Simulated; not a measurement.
# Cs2O6N2, r2SCAN: a self-consistent calculation at fixed positions

Program: an electronic-structure code (development build), plane waves with its own PAW datasets. The cell is a known structure type with other elements put in, at an estimated volume. It was generated, and needn't be a real material.

## Input

Lengths are in Å, energies in eV and positions fractional. Keys for the starting density, mixing and convergence are left out.

```yaml
crystal:
  lattice:
    - [5.811578, 0.0, 0.0]
    - [0.0, 5.313179, 0.0]
    - [0.0, 0.0, 4.920408]
  atoms:
    - { symbol: Cs, position: [0.0, 0.5, 0.6] }
    - { symbol: Cs, position: [0.5, 0.0, 0.4] }
    - { symbol: O, position: [0.0, 0.0, 0.26] }
    - { symbol: O, position: [0.5, 0.5, 0.74] }
    - { symbol: O, position: [0.19, 0.0, 0.87] }
    - { symbol: O, position: [0.81, 0.0, 0.87] }
    - { symbol: O, position: [0.69, 0.5, 0.13] }
    - { symbol: O, position: [0.31, 0.5, 0.13] }
    - { symbol: "N", position: [0.0, 0.0, 0.0] }
    - { symbol: "N", position: [0.5, 0.5, 0.0] }
kpoints:
  mp_grid: { grid: [3, 4, 4], shift: [0.0, 0.5, 0.5] }
magnetization:
  spin_polarized: false
scf:
  occupations: { method: fermi_dirac }
  lower_state_search: "off"
hamiltonian:
  pseudopotentials: { kind: paw }
  xc: r2scan
basis:
  ecutwfc: 500
```

## Result

- Free energy: -15547.6156 eV per cell, -1554.7616 eV per atom (its zero depends on the PAW datasets)
- Energy extrapolated to zero smearing: -15547.6156 eV per cell
- Valence electrons: 64
- k-points at the start of the run: 8
- Spin: not polarised

Electrons near each atom are the smooth valence density's integral over a sphere (radii in Å: Cs 1.40, O 0.95, N 1.02). The spheres may overlap, only waves up to 11 Å⁻¹ are summed, and the values aren't ionic charges.

| Atom | Electrons |
|---|---|
| Cs 1 | 6.73 |
| Cs 2 | 6.73 |
| O 3 | 5.94 |
| O 4 | 5.94 |
| O 5 | 5.94 |
| O 6 | 5.94 |
| O 7 | 5.94 |
| O 8 | 5.94 |
| N 9 | 6.49 |
| N 10 | 6.49 |

Long-wave Fourier components of the smooth valence density, as its integral over the cell times exp(-iG·r), in electrons:

| h k l | d, Å | Re | Im |
|---|---|---|---|
| 0 0 1 | 4.920 | 12.6 | 0.00 |
| 1 1 0 | 3.921 | 15.4 | 0.00 |
| 1 -1 0 | 3.921 | 15.4 | 0.00 |
| 1 0 1 | 3.755 | 0.00 | 0.54 |
| 1 0 -1 | 3.755 | 0.00 | -0.54 |
| 0 1 1 | 3.610 | 0.00 | -0.39 |
| 0 1 -1 | 3.610 | 0.00 | 0.39 |
| 1 1 1 | 3.067 | 14.8 | 0.00 |
| 1 1 -1 | 3.067 | 14.8 | 0.00 |
| 1 -1 1 | 3.067 | 14.8 | 0.00 |
| 1 -1 -1 | 3.067 | 14.8 | 0.00 |
| 2 0 0 | 2.906 | 6.92 | 0.00 |
| 0 2 0 | 2.657 | 34.1 | 0.00 |
| 2 0 1 | 2.502 | -6.50 | 0.00 |

This state isn't known to be the ground state.
